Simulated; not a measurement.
# Li8Zn8, a composed functional: a self-consistent calculation at fixed positions

Program: an electronic-structure code (development build), plane waves with its own PAW datasets. The cell is a slab in vacuum. It was generated, and needn't be a real material.

## Input

Lengths are in Å, energies in eV and positions fractional. Keys for the starting density, mixing and convergence are left out.

```yaml
crystal:
  lattice:
    - [4.462543, 0.0, 0.0]
    - [2.234147, -3.850941, 0.0]
    - [0.0, 0.0, 30.86944221]
  atoms:
    - { symbol: Li, position: [0.089252, 0.131833, 0.30815619] }
    - { symbol: Li, position: [0.500898, 0.445223, 0.4212716] }
    - { symbol: Li, position: [0.768967, 0.795125, 0.54963636] }
    - { symbol: Li, position: [0.143845, 0.11846, 0.66607227] }
    - { symbol: Li, position: [0.501306, 0.456306, 0.33650658] }
    - { symbol: Li, position: [0.8052, 0.759958, 0.46000067] }
    - { symbol: Li, position: [0.124976, 0.177924, 0.57309558] }
    - { symbol: Li, position: [0.453019, 0.468553, 0.69476407] }
    - { symbol: Zn, position: [0.740095, 0.828558, 0.36921863] }
    - { symbol: Zn, position: [0.129481, 0.09278, 0.4867804] }
    - { symbol: Zn, position: [0.485422, 0.465685, 0.6090176] }
    - { symbol: Zn, position: [0.798277, 0.812662, 0.72464679] }
    - { symbol: Zn, position: [0.788183, 0.8153, 0.27535321] }
    - { symbol: Zn, position: [0.101093, 0.162994, 0.39325638] }
    - { symbol: Zn, position: [0.429901, 0.456814, 0.51370453] }
    - { symbol: Zn, position: [0.81688, 0.813807, 0.62620309] }
kpoints:
  mp_grid: { grid: [5, 5, 1], shift: [0.0, 0.0, 0.0] }
magnetization:
  spin_polarized: false
scf:
  occupations: { method: fermi_dirac }
  lower_state_search: "off"
hamiltonian:
  pseudopotentials: { kind: paw }
  xc:
    exchange: { pbe: { weight: 1.0, kappa: 0.498, mu: 0.242 } }
    correlation: lyp
efield:
  axis: 3
  dipole_correction: true
  amplitude: -0.071
basis:
  ecutwfc: 420
```

## Result

- Free energy: -28211.3649 eV per cell, -1763.2103 eV per atom (its zero depends on the PAW datasets)
- Energy extrapolated to zero smearing: -28211.2570 eV per cell
- Valence electrons: 120
- k-points at the start of the run: 13
- Spin: not polarised

Electrons near each atom are the smooth valence density's integral over a sphere (radii in Å: Li 1.40, Zn 1.40). The spheres may overlap, only waves up to 11 Å⁻¹ are summed, and the values aren't ionic charges.

| Atom | Electrons |
|---|---|
| Li 1 | 2.66 |
| Li 2 | 2.68 |
| Li 3 | 2.78 |
| Li 4 | 2.63 |
| Li 5 | 2.73 |
| Li 6 | 2.67 |
| Li 7 | 2.71 |
| Li 8 | 2.64 |
| Zn 9 | 11.23 |
| Zn 10 | 11.21 |
| Zn 11 | 11.27 |
| Zn 12 | 10.99 |
| Zn 13 | 10.96 |
| Zn 14 | 11.25 |
| Zn 15 | 11.18 |
| Zn 16 | 11.29 |

Long-wave Fourier components of the smooth valence density, as its integral over the cell times exp(-iG·r), in electrons:

| h k l | d, Å | Re | Im |
|---|---|---|---|
| 0 0 1 | 30.869 | -78.9 | 0.07 |
| 0 0 2 | 15.435 | 5.98 | -0.22 |
| 0 0 3 | 10.290 | 22.0 | 0.65 |
| 0 0 4 | 7.717 | -5.23 | -1.19 |
| 0 0 5 | 6.174 | -4.96 | 1.18 |
| 0 0 6 | 5.145 | -1.32 | -0.17 |
| 0 0 7 | 4.410 | -9.35 | -1.28 |
| 1 1 0 | 3.862 | -11.3 | 10.7 |
| 1 0 0 | 3.860 | 3.80 | 18.2 |
| 0 0 8 | 3.859 | 39.9 | 1.88 |
| 0 1 0 | 3.851 | 8.59 | 14.1 |
| 1 1 1 | 3.833 | -12.4 | 6.45 |
| 1 1 -1 | 3.833 | 9.26 | -7.21 |
| 1 0 1 | 3.830 | -0.39 | -7.93 |

This state isn't known to be the ground state.
